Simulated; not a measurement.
# RuCl2O2H4, a composed functional: a self-consistent calculation at fixed positions

Program: an electronic-structure code (development build), plane waves with its own PAW datasets. The cell is a known structure type with other elements put in, at an estimated volume. It was generated, and needn't be a real material.

## Input

Lengths are in Å, energies in eV and positions fractional. Keys for the starting density, mixing and convergence are left out.

```yaml
crystal:
  lattice:
    - [3.633262, 4.284051, 0.0]
    - [3.633262, -4.284051, 0.0]
    - [0.47525, 0.0, -3.561815]
  atoms:
    - { symbol: Ru, position: [0.0, 0.0, 0.0] }
    - { symbol: Cl, position: [0.2385, 0.2385, 0.4384] }
    - { symbol: Cl, position: [0.7615, 0.7615, 0.5616] }
    - { symbol: O, position: [0.2396, 0.7604, 0.0] }
    - { symbol: O, position: [0.7604, 0.2396, 0.0] }
    - { symbol: H, position: [0.399, 0.781, 0.861] }
    - { symbol: H, position: [0.219, 0.601, 0.139] }
    - { symbol: H, position: [0.601, 0.219, 0.139] }
    - { symbol: H, position: [0.781, 0.399, 0.861] }
kpoints:
  mp_grid: { grid: [3, 3, 5], shift: [0.5, 0.5, 0.5] }
magnetization:
  spin_polarized: false
scf:
  occupations: { method: fermi_dirac }
  lower_state_search: "off"
hamiltonian:
  pseudopotentials: { kind: paw }
  xc: { exchange: rpbe, correlation: lda }
basis:
  ecutwfc: 420
```

## Result

- Free energy: -9359.7579 eV per cell, -1039.9731 eV per atom (its zero depends on the PAW datasets)
- Energy extrapolated to zero smearing: -9359.7532 eV per cell
- Valence electrons: 46
- k-points at the start of the run: 16
- Spin: not polarised

Electrons near each atom are the smooth valence density's integral over a sphere (radii in Å: Ru 1.40, Cl 1.28, O 0.95, H 0.66). The spheres may overlap, only waves up to 11 Å⁻¹ are summed, and the values aren't ionic charges.

| Atom | Electrons |
|---|---|
| Ru 1 | 15.11 |
| Cl 2 | 6.30 |
| Cl 3 | 6.30 |
| O 4 | 6.06 |
| O 5 | 6.06 |
| H 6 | 1.04 |
| H 7 | 1.04 |
| H 8 | 1.04 |
| H 9 | 1.04 |

Long-wave Fourier components of the smooth valence density, as its integral over the cell times exp(-iG·r), in electrons:

| h k l | d, Å | Re | Im |
|---|---|---|---|
| 0 1 0 | 5.513 | 14.2 | 0.00 |
| 1 0 0 | 5.513 | 14.2 | 0.00 |
| 1 -1 0 | 4.284 | 9.82 | 0.00 |
| 1 1 0 | 3.601 | 13.4 | 0.00 |
| 0 0 1 | 3.562 | 14.3 | 0.00 |
| 0 1 1 | 3.140 | 6.59 | 0.00 |
| 1 0 1 | 3.140 | 6.59 | 0.00 |
| 0 1 -1 | 2.863 | 11.8 | 0.00 |
| 1 0 -1 | 2.863 | 11.8 | 0.00 |
| 0 2 0 | 2.757 | -6.31 | 0.00 |
| 2 0 0 | 2.757 | -6.31 | 0.00 |
| 1 -1 1 | 2.739 | -6.09 | 0.00 |
| 1 -1 -1 | 2.739 | -6.09 | 0.00 |
| 1 1 1 | 2.719 | 24.0 | 0.00 |

This state isn't known to be the ground state.
